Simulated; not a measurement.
# S8Tl4AuP2, PBE: a self-consistent calculation at fixed positions

Program: an electronic-structure code (development build), plane waves with its own PAW datasets. The cell is a crystal's, with a point defect. It was generated, and needn't be a real material.

## Input

Lengths are in Å, energies in eV and positions fractional. Keys for the starting density, mixing and convergence are left out.

```yaml
crystal:
  lattice:
    - [6.478683, -0.000829, -0.001983]
    - [-0.000856, 6.781525, 0.074334]
    - [-0.620352, 0.102316, 9.110335]
  atoms:
    - { symbol: S, position: [0.877566, 0.480022, 0.22635] }
    - { symbol: S, position: [0.127233, 0.997067, 0.77251] }
    - { symbol: S, position: [0.102068, 0.506899, 0.759903] }
    - { symbol: S, position: [0.889664, 0.006691, 0.228719] }
    - { symbol: Tl, position: [0.43397, 0.254256, 0.150401] }
    - { symbol: Tl, position: [0.567486, 0.753174, 0.846823] }
    - { symbol: S, position: [0.294663, 0.245532, 0.507371] }
    - { symbol: S, position: [0.685357, 0.748654, 0.479337] }
    - { symbol: Au, position: [0.982549, 0.990663, 0.004742] }
    - { symbol: P, position: [0.279443, 0.257199, 0.72885] }
    - { symbol: P, position: [0.715263, 0.74108, 0.26403] }
    - { symbol: Tl, position: [0.790108, 0.257405, 0.539761] }
    - { symbol: Tl, position: [0.222012, 0.738134, 0.454417] }
    - { symbol: S, position: [0.552415, 0.251263, 0.848564] }
    - { symbol: S, position: [0.448093, 0.751925, 0.149197] }
kpoints:
  mp_grid: { grid: [3, 3, 2], shift: [0.5, 0.5, 0.5] }
magnetization:
  spin_polarized: false
scf:
  occupations: { method: methfessel_paxton, width: 0.0501 }
hamiltonian:
  pseudopotentials: { kind: paw }
  xc: pbe
total_charge: 2
basis:
  ecutwfc: 420
```

## Result

- Free energy: -67667.8659 eV per cell, -4511.1911 eV per atom (its zero depends on the PAW datasets)
- Energy extrapolated to zero smearing: -67667.8654 eV per cell
- Valence electrons: 127
- k-points at the start of the run: 9
- Spin: not polarised

Electrons near each atom are the smooth valence density's integral over a sphere (radii in Å: S 1.32, Tl 1.40, Au 1.40, P 1.39). The spheres may overlap, only waves up to 11 Å⁻¹ are summed, and the values aren't ionic charges.

| Atom | Electrons |
|---|---|
| S 1 | 5.17 |
| S 2 | 5.39 |
| S 3 | 5.19 |
| S 4 | 5.46 |
| Tl 5 | 11.08 |
| Tl 6 | 11.08 |
| S 7 | 5.29 |
| S 8 | 5.35 |
| Au 9 | 17.89 |
| P 10 | 5.55 |
| P 11 | 5.57 |
| Tl 12 | 11.05 |
| Tl 13 | 11.05 |
| S 14 | 5.33 |
| S 15 | 5.41 |

Long-wave Fourier components of the smooth valence density, as its integral over the cell times exp(-iG·r), in electrons:

| h k l | d, Å | Re | Im |
|---|---|---|---|
| 0 0 1 | 9.108 | 5.88 | -1.22 |
| 0 1 0 | 6.780 | 15.3 | 0.45 |
| 1 0 0 | 6.464 | 1.87 | 1.64 |
| 0 1 1 | 5.497 | 20.6 | 1.01 |
| 1 0 -1 | 5.450 | -4.56 | 2.47 |
| 0 1 -1 | 5.382 | 14.5 | 1.15 |
| 1 0 1 | 5.109 | 5.50 | 2.32 |
| 1 1 0 | 4.681 | 15.0 | 0.46 |
| 1 -1 0 | 4.676 | 14.5 | 1.91 |
| 0 0 2 | 4.554 | 8.86 | -0.68 |
| 1 -1 -1 | 4.273 | 33.3 | 0.18 |
| 1 1 -1 | 4.223 | -3.91 | 5.00 |
| 1 1 1 | 4.107 | 9.65 | 1.47 |
| 1 -1 1 | 4.054 | 20.1 | -1.60 |

This state isn't known to be the ground state.
